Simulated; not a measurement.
# Rb4O4H4F4, a composed functional: a self-consistent calculation at fixed positions

Program: an electronic-structure code (development build), plane waves with its own PAW datasets. The cell is a known structure type with other elements put in, at an estimated volume, with no exact symmetry. It was generated, and needn't be a real material.

## Input

Lengths are in Å, energies in eV and positions fractional. Keys for the starting density, mixing and convergence are left out.

```yaml
crystal:
  lattice:
    - [11.92991995, -0.07085484, 0.61500096]
    - [-0.02156206, 3.84283891, 0.11758089]
    - [0.283599, 0.17817579, 5.86825677]
  atoms:
    - { symbol: Rb, position: [0.139572, 0.742348, 0.530744] }
    - { symbol: Rb, position: [0.359023, 0.247351, 0.028284] }
    - { symbol: Rb, position: [0.63697, 0.742344, 0.977729] }
    - { symbol: Rb, position: [0.859558, 0.249647, 0.469877] }
    - { symbol: O, position: [0.446616, 0.756513, 0.782492] }
    - { symbol: O, position: [0.050886, 0.252674, 0.290434] }
    - { symbol: O, position: [0.951061, 0.745857, 0.711462] }
    - { symbol: O, position: [0.552403, 0.250738, 0.20479] }
    - { symbol: H, position: [0.940821, 0.749959, 0.895914] }
    - { symbol: H, position: [0.562815, 0.249358, 0.409239] }
    - { symbol: H, position: [0.442088, 0.740949, 0.592705] }
    - { symbol: H, position: [0.061745, 0.25034, 0.100503] }
    - { symbol: F, position: [0.204298, 0.25286, 0.774341] }
    - { symbol: F, position: [0.295381, 0.751302, 0.283144] }
    - { symbol: F, position: [0.701978, 0.242941, 0.733643] }
    - { symbol: F, position: [0.797851, 0.744431, 0.221134] }
kpoints:
  mp_grid: { grid: [2, 5, 3], shift: [0.5, 0.0, 0.5] }
magnetization:
  spin_polarized: false
scf:
  occupations: { method: fermi_dirac }
  lower_state_search: "off"
hamiltonian:
  pseudopotentials: { kind: paw }
  xc: { exchange: pbe, correlation: pbe }
basis:
  ecutwfc: 420
```

## Result

- Free energy: -18629.4148 eV per cell, -1164.3384 eV per atom (its zero depends on the PAW datasets)
- Energy extrapolated to zero smearing: -18629.0497 eV per cell
- Valence electrons: 92
- k-points at the start of the run: 15
- Spin: not polarised

Electrons near each atom are the smooth valence density's integral over a sphere (radii in Å: Rb 1.40, O 0.95, H 0.66, F 0.96). The spheres may overlap, only waves up to 11 Å⁻¹ are summed, and the values aren't ionic charges.

| Atom | Electrons |
|---|---|
| Rb 1 | 7.59 |
| Rb 2 | 7.57 |
| Rb 3 | 7.58 |
| Rb 4 | 7.58 |
| O 5 | 5.52 |
| O 6 | 5.53 |
| O 7 | 5.55 |
| O 8 | 5.47 |
| H 9 | 0.80 |
| H 10 | 0.61 |
| H 11 | 0.73 |
| H 12 | 0.75 |
| F 13 | 6.60 |
| F 14 | 6.62 |
| F 15 | 6.62 |
| F 16 | 6.60 |

Long-wave Fourier components of the smooth valence density, as its integral over the cell times exp(-iG·r), in electrons:

| h k l | d, Å | Re | Im |
|---|---|---|---|
| 1 0 0 | 11.885 | 0.00 | -0.26 |
| 2 0 0 | 5.943 | -7.30 | -0.19 |
| 0 0 1 | 5.838 | 0.14 | 0.07 |
| 1 0 1 | 5.461 | -18.4 | 0.76 |
| 1 0 -1 | 5.043 | -18.9 | 0.98 |
| 2 0 1 | 4.390 | 4.52 | -0.29 |
| 2 0 -1 | 3.970 | -4.60 | -0.64 |
| 3 0 0 | 3.962 | 0.37 | 0.55 |
| 0 1 0 | 3.837 | -0.48 | -0.03 |
| 1 -1 0 | 3.669 | -0.74 | -0.12 |
| 1 1 0 | 3.635 | -0.39 | 0.09 |
| 3 0 1 | 3.442 | 12.3 | 0.58 |
| 0 1 1 | 3.302 | 0.12 | -0.35 |
| 2 -1 0 | 3.247 | 7.11 | 0.08 |

This state isn't known to be the ground state.
